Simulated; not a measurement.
# CoMnGe2Mg2, a composed functional: a self-consistent calculation at fixed positions

Program: an electronic-structure code (development build), plane waves with its own PAW datasets. The cell is a crystal's, with a point defect. It was generated, and needn't be a real material.

## Input

Lengths are in Å, energies in eV and positions fractional. Keys for the starting density, mixing and convergence are left out.

```yaml
crystal:
  lattice:
    - [3.941816, -0.008719, -0.023992]
    - [-0.008719, 3.997349, 0.070571]
    - [-0.039596, 0.116469, 6.588019]
  atoms:
    - { symbol: Co, position: [0.778281, 0.310397, 0.496903] }
    - { symbol: Mn, position: [0.226663, 0.753261, 0.515774] }
    - { symbol: Ge, position: [0.265844, 0.268187, 0.756655] }
    - { symbol: Ge, position: [0.762544, 0.735205, 0.234492] }
    - { symbol: Mg, position: [0.233945, 0.251124, 0.158951] }
    - { symbol: Mg, position: [0.757143, 0.740315, 0.837128] }
kpoints:
  mp_grid: { grid: [5, 5, 3], shift: [0.5, 0.0, 0.0] }
magnetization:
  spin_polarized: false
scf:
  occupations: { method: cold, width: 0.2305 }
  lower_state_search: "off"
hamiltonian:
  pseudopotentials: { kind: paw }
  xc: { exchange: r2scan, correlation: pbe }
basis:
  ecutwfc: 500
```

## Result

- Free energy: -21490.5367 eV per cell, -3581.7561 eV per atom (its zero depends on the PAW datasets)
- Energy extrapolated to zero smearing: -21490.5370 eV per cell
- Valence electrons: 80
- k-points at the start of the run: 38
- Spin: not polarised

Electrons near each atom are the smooth valence density's integral over a sphere (radii in Å: Co 1.39, Mn 1.40, Ge 1.40, Mg 1.40). The spheres may overlap, only waves up to 11 Å⁻¹ are summed, and the values aren't ionic charges.

| Atom | Electrons |
|---|---|
| Co 1 | 16.60 |
| Mn 2 | 14.41 |
| Ge 3 | 13.17 |
| Ge 4 | 13.11 |
| Mg 5 | 8.92 |
| Mg 6 | 8.95 |

Long-wave Fourier components of the smooth valence density, as its integral over the cell times exp(-iG·r), in electrons:

| h k l | d, Å | Re | Im |
|---|---|---|---|
| 0 0 1 | 6.585 | -18.2 | 1.23 |
| 0 1 0 | 3.995 | -7.90 | -1.14 |
| 1 0 0 | 3.942 | 5.20 | 2.13 |
| 0 1 1 | 3.470 | 11.1 | 1.25 |
| 1 0 -1 | 3.400 | -12.8 | 0.33 |
| 1 0 1 | 3.364 | 5.96 | -3.84 |
| 0 1 -1 | 3.364 | -2.19 | 2.20 |
| 0 0 2 | 3.292 | -2.71 | -2.94 |
| 1 -1 0 | 2.812 | 10.5 | -5.58 |
| 1 1 0 | 2.800 | -12.0 | -4.10 |
| 1 -1 -1 | 2.618 | 29.3 | 4.24 |
| 1 1 1 | 2.592 | -30.1 | 5.42 |
| 0 1 2 | 2.586 | -9.17 | -2.22 |
| 1 1 -1 | 2.562 | -24.5 | 3.84 |

This state isn't known to be the ground state.
